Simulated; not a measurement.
# As6P6, a composed functional: a self-consistent calculation at fixed positions

Program: an electronic-structure code (development build), plane waves with its own PAW datasets. The cell is a known structure type with other elements put in, at an estimated volume. It was generated, and needn't be a real material.

## Input

Lengths are in Å, energies in eV and positions fractional. Keys for the starting density, mixing and convergence are left out.

```yaml
crystal:
  lattice:
    - [0.0, 3.739514, 0.0]
    - [7.818637, -1.869757, 0.0]
    - [1.844132, 0.0, -9.280379]
  atoms:
    - { symbol: As, position: [0.06997, 0.13994, 0.90662] }
    - { symbol: As, position: [0.93003, 0.86006, 0.09338] }
    - { symbol: As, position: [0.62714, 0.25428, 0.57236] }
    - { symbol: As, position: [0.37286, 0.74572, 0.42764] }
    - { symbol: As, position: [0.74777, 0.49554, 0.7139] }
    - { symbol: As, position: [0.25223, 0.50446, 0.2861] }
    - { symbol: P, position: [0.65278, 0.30556, 0.31262] }
    - { symbol: P, position: [0.34722, 0.69444, 0.68738] }
    - { symbol: P, position: [0.65959, 0.31918, 0.95299] }
    - { symbol: P, position: [0.34041, 0.68082, 0.04701] }
    - { symbol: P, position: [0.03478, 0.06956, 0.66513] }
    - { symbol: P, position: [0.96522, 0.93044, 0.33487] }
kpoints:
  mp_grid: { grid: [5, 3, 2], shift: [0.0, 0.0, 0.0] }
magnetization:
  spin_polarized: false
scf:
  occupations: { method: fermi_dirac }
  lower_state_search: "off"
hamiltonian:
  pseudopotentials: { kind: paw }
  xc: { exchange: { rpbe: 0.79, b88: 0.21 }, correlation: lda }
basis:
  ecutwfc: 420
```

## Result

- Free energy: -34040.8384 eV per cell, -2836.7365 eV per atom (its zero depends on the PAW datasets)
- Energy extrapolated to zero smearing: -34040.7399 eV per cell
- Valence electrons: 120
- k-points at the start of the run: 16
- Spin: not polarised

Electrons near each atom are the smooth valence density's integral over a sphere (radii in Å: As 1.40, P 1.39). The spheres may overlap, only waves up to 11 Å⁻¹ are summed, and the values aren't ionic charges.

| Atom | Electrons |
|---|---|
| As 1 | 14.13 |
| As 2 | 14.13 |
| As 3 | 14.17 |
| As 4 | 14.17 |
| As 5 | 14.17 |
| As 6 | 14.17 |
| P 7 | 4.45 |
| P 8 | 4.45 |
| P 9 | 4.44 |
| P 10 | 4.44 |
| P 11 | 4.42 |
| P 12 | 4.42 |

Long-wave Fourier components of the smooth valence density, as its integral over the cell times exp(-iG·r), in electrons:

| h k l | d, Å | Re | Im |
|---|---|---|---|
| 0 0 1 | 9.280 | -7.68 | 0.00 |
| 0 1 0 | 7.669 | -9.58 | 0.00 |
| 0 1 1 | 6.574 | 37.3 | 0.00 |
| 0 1 -1 | 5.416 | -6.52 | 0.00 |
| 0 0 2 | 4.640 | 0.14 | 0.00 |
| 0 1 2 | 4.365 | 26.6 | 0.00 |
| 0 2 0 | 3.834 | -8.45 | 0.00 |
| 0 2 1 | 3.816 | 24.4 | 0.00 |
| 0 1 -2 | 3.666 | 20.6 | 0.00 |
| 1 0 0 | 3.633 | 3.64 | 0.00 |
| 1 -1 0 | 3.633 | 3.64 | 0.00 |
| 1 0 1 | 3.437 | 6.78 | 0.00 |
| 1 -1 -1 | 3.437 | 6.79 | 0.00 |
| 1 0 -1 | 3.331 | 45.7 | 0.00 |

This state isn't known to be the ground state.
